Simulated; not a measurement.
# Ba2CuBrO2, LDA with on-site exact exchange: a self-consistent calculation at fixed positions

Program: an electronic-structure code (development build), plane waves with its own PAW datasets. The cell is strained, with displaced atoms. It was generated, and needn't be a real material.

## Input

Lengths are in Å, energies in eV and positions fractional. Keys for the starting density, mixing and convergence are left out.

```yaml
crystal:
  lattice:
    - [3.98636, 0.036626, 0.095483]
    - [-1.961461, 3.863765, -0.096253]
    - [-1.763903, 1.147408, 9.587216]
  atoms:
    - { symbol: Ba, position: [0.742997, 0.255432, 0.24139] }
    - { symbol: Ba, position: [0.240828, 0.730513, 0.760464] }
    - { symbol: Cu, position: [0.50224, 0.506874, 0.498558] }
    - { symbol: Br, position: [0.999774, 0.999331, 0.003095] }
    - { symbol: O, position: [0.436846, 0.558204, 0.314992] }
    - { symbol: O, position: [0.561468, 0.447459, 0.681871] }
kpoints:
  mp_grid: { grid: [5, 5, 2], shift: [0.0, 0.0, 0.5] }
magnetization:
  spin_polarized: true
scf:
  occupations: { method: fermi_dirac, width: 0.0714 }
hamiltonian:
  pseudopotentials: { kind: paw }
  xc: lda
  hubbard:
    projectors: all-electron-ortho-atomic
    sites: [{ species: Cu, l: d, exx: { coeff: 0.28 } }]
basis:
  ecutwfc: 420
```

## Result

- Free energy: -21916.4899 eV per cell, -3652.7483 eV per atom (its zero depends on the PAW datasets)
- Energy extrapolated to zero smearing: -21916.4899 eV per cell
- Valence electrons: 58
- k-points at the start of the run: 25
- Spin: collinear, with every site's spin moment under 0.01 μB

Electrons near each atom are the smooth valence density's integral over a sphere (radii in Å: Ba 1.40, Cu 1.40, Br 1.40, O 0.95). The spheres may overlap, only waves up to 11 Å⁻¹ are summed, and the values aren't ionic charges.

| Atom | Electrons |
|---|---|
| Ba 1 | 7.44 |
| Ba 2 | 7.44 |
| Cu 3 | 19.38 |
| Br 4 | 6.13 |
| O 5 | 5.67 |
| O 6 | 5.67 |

Eigenvalues of the Hubbard occupation matrices (spin up; spin down):

- Cu 3 3d: 0.84 0.99 0.99 1.00 1.00; 0.84 0.99 0.99 1.00 1.00

Long-wave Fourier components of the smooth valence density, as its integral over the cell times exp(-iG·r), in electrons:

| h k l | d, Å | Re | Im |
|---|---|---|---|
| 0 0 1 | 9.641 | -15.7 | -0.35 |
| 0 0 2 | 4.820 | 2.02 | 0.11 |
| 0 1 0 | 3.860 | -22.3 | 0.85 |
| 0 1 1 | 3.723 | 17.3 | -1.02 |
| 1 0 0 | 3.556 | -21.0 | 0.18 |
| 1 -1 -1 | 3.470 | -20.8 | -0.37 |
| 1 -1 0 | 3.461 | 17.6 | 0.55 |
| 0 1 -1 | 3.458 | 28.4 | -0.31 |
| 1 0 -1 | 3.442 | 17.4 | -0.80 |
| 1 0 1 | 3.240 | 26.4 | 0.22 |
| 0 0 3 | 3.214 | -4.14 | -0.30 |
| 0 1 2 | 3.184 | -8.45 | 0.26 |
| 1 -1 -2 | 3.099 | 25.1 | 0.41 |
| 1 -1 1 | 3.079 | -9.63 | -0.53 |

This state isn't known to be the ground state.
